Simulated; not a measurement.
# BiZr2Sb2, r2SCAN: a self-consistent calculation at fixed positions

Program: an electronic-structure code (development build), plane waves with its own PAW datasets. The cell is a known structure type with other elements put in, at an estimated volume. It was generated, and needn't be a real material.

## Input

Lengths are in Å, energies in eV and positions fractional. Keys for the starting density, mixing and convergence are left out.

```yaml
crystal:
  lattice:
    - [-2.190654, 3.506706, 4.515777]
    - [4.381307, 0.0, 0.0]
    - [2.190654, 3.506706, -4.515777]
  atoms:
    - { symbol: Bi, position: [0.0, 0.0, 0.0] }
    - { symbol: Zr, position: [0.72021, 0.22021, 0.27979] }
    - { symbol: Zr, position: [0.27979, 0.77979, 0.72021] }
    - { symbol: Sb, position: [0.7016, 0.5, 0.7016] }
    - { symbol: Sb, position: [0.2984, 0.5, 0.2984] }
kpoints:
  mp_grid: { grid: [3, 5, 3], shift: [0.5, 0.5, 0.5] }
magnetization:
  spin_polarized: false
scf:
  occupations: { method: gaussian, width: 0.1533 }
  lower_state_search: "off"
hamiltonian:
  pseudopotentials: { kind: paw }
  xc: r2scan
basis:
  ecutwfc: 500
```

## Result

- Free energy: -33798.7014 eV per cell, -6759.7403 eV per atom (its zero depends on the PAW datasets)
- Energy extrapolated to zero smearing: -33798.6800 eV per cell
- Valence electrons: 69
- k-points at the start of the run: 16
- Spin: not polarised

Electrons near each atom are the smooth valence density's integral over a sphere (radii in Å: Bi 1.40, Zr 1.40, Sb 1.40). The spheres may overlap, only waves up to 11 Å⁻¹ are summed, and the values aren't ionic charges.

| Atom | Electrons |
|---|---|
| Bi 1 | 12.92 |
| Zr 2 | 9.76 |
| Zr 3 | 9.76 |
| Sb 4 | 13.19 |
| Sb 5 | 13.19 |

Long-wave Fourier components of the smooth valence density, as its integral over the cell times exp(-iG·r), in electrons:

| h k l | d, Å | Re | Im |
|---|---|---|---|
| 0 0 1 | 5.539 | 1.11 | 0.00 |
| 1 0 0 | 5.539 | 1.11 | 0.00 |
| 1 0 -1 | 4.516 | 18.5 | 0.00 |
| 0 1 0 | 3.942 | -8.62 | 0.00 |
| 1 -1 -1 | 3.942 | -8.63 | 0.00 |
| 0 1 1 | 3.716 | 1.37 | 0.00 |
| 1 -1 0 | 3.716 | 1.37 | 0.00 |
| 1 0 1 | 3.507 | 6.53 | 0.00 |
| 0 1 -1 | 2.869 | 22.8 | 0.00 |
| 1 1 0 | 2.869 | 22.8 | 0.00 |
| 1 -1 -2 | 2.869 | 22.8 | 0.00 |
| 2 -1 -1 | 2.869 | 22.8 | 0.00 |
| 0 0 2 | 2.770 | -16.1 | 0.00 |
| 2 0 0 | 2.770 | -16.1 | 0.00 |

This state isn't known to be the ground state.
